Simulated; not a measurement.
# GeS4Ag2Ba, PBEsol: a self-consistent calculation at fixed positions

Program: an electronic-structure code (development build), plane waves with its own PAW datasets. The cell is a crystal's, with a point defect. It was generated, and needn't be a real material.

## Input

Lengths are in Å, energies in eV and positions fractional. Keys for the starting density, mixing and convergence are left out.

```yaml
crystal:
  lattice:
    - [-3.11516, 3.174885, 3.70408]
    - [3.364939, -3.279953, 4.0063]
    - [3.345717, 3.51051, -3.793566]
  atoms:
    - { symbol: Ge, position: [0.504382, 0.507039, 0.003478] }
    - { symbol: S, position: [0.744057, 0.243483, 0.492608] }
    - { symbol: Ag, position: [0.252025, 0.747422, 0.499697] }
    - { symbol: S, position: [0.534032, 0.533525, 0.376514] }
    - { symbol: S, position: [0.466509, 0.840255, 0.998645] }
    - { symbol: S, position: [0.151568, 0.15344, 0.61869] }
    - { symbol: Ag, position: [0.851305, 0.463764, 0.002049] }
    - { symbol: Ba, position: [0.00143, 0.010985, 0.012696] }
kpoints:
  mp_grid: { grid: [4, 4, 4], shift: [0.0, 0.5, 0.5] }
magnetization:
  spin_polarized: false
scf:
  occupations: { method: cold, width: 0.0109 }
  lower_state_search: "off"
hamiltonian:
  pseudopotentials: { kind: paw }
  xc: pbesol
basis:
  ecutwfc: 420
```

## Result

- Free energy: -28701.5577 eV per cell, -3587.6947 eV per atom (its zero depends on the PAW datasets)
- Energy extrapolated to zero smearing: -28701.5577 eV per cell
- Valence electrons: 86
- k-points at the start of the run: 32
- Spin: not polarised

Electrons near each atom are the smooth valence density's integral over a sphere (radii in Å: Ge 1.40, S 1.32, Ag 1.40, Ba 1.40). The spheres may overlap, only waves up to 11 Å⁻¹ are summed, and the values aren't ionic charges.

| Atom | Electrons |
|---|---|
| Ge 1 | 13.94 |
| S 2 | 5.13 |
| Ag 3 | 18.12 |
| S 4 | 5.40 |
| S 5 | 5.48 |
| S 6 | 5.32 |
| Ag 7 | 18.46 |
| Ba 8 | 7.37 |

Long-wave Fourier components of the smooth valence density, as the integral over the cell of the density times exp(-iG·r), in electrons:

| h k l | d, Å | Re | Im |
|---|---|---|---|
| 0 1 0 | 5.220 | -20.9 | 9.32 |
| 0 1 -1 | 5.118 | -20.4 | -14.2 |
| 1 0 0 | 4.967 | -2.40 | -2.06 |
| 0 0 1 | 4.898 | 11.7 | -1.29 |
| 1 0 -1 | 4.892 | -2.23 | 21.6 |
| 1 -1 0 | 4.566 | -8.94 | -6.17 |
| 1 1 -1 | 3.848 | -12.0 | -10.9 |
| 1 -1 -1 | 3.344 | 14.1 | -6.34 |
| 1 -1 1 | 3.336 | 13.9 | -6.99 |
| 1 1 0 | 3.064 | 24.1 | -18.7 |
| 0 2 -1 | 3.042 | 36.7 | 12.8 |
| 1 1 -2 | 2.989 | 23.6 | -17.6 |
| 0 1 1 | 2.904 | -14.5 | -6.47 |
| 1 0 1 | 2.855 | 1.30 | 22.8 |

This state isn't known to be the ground state.
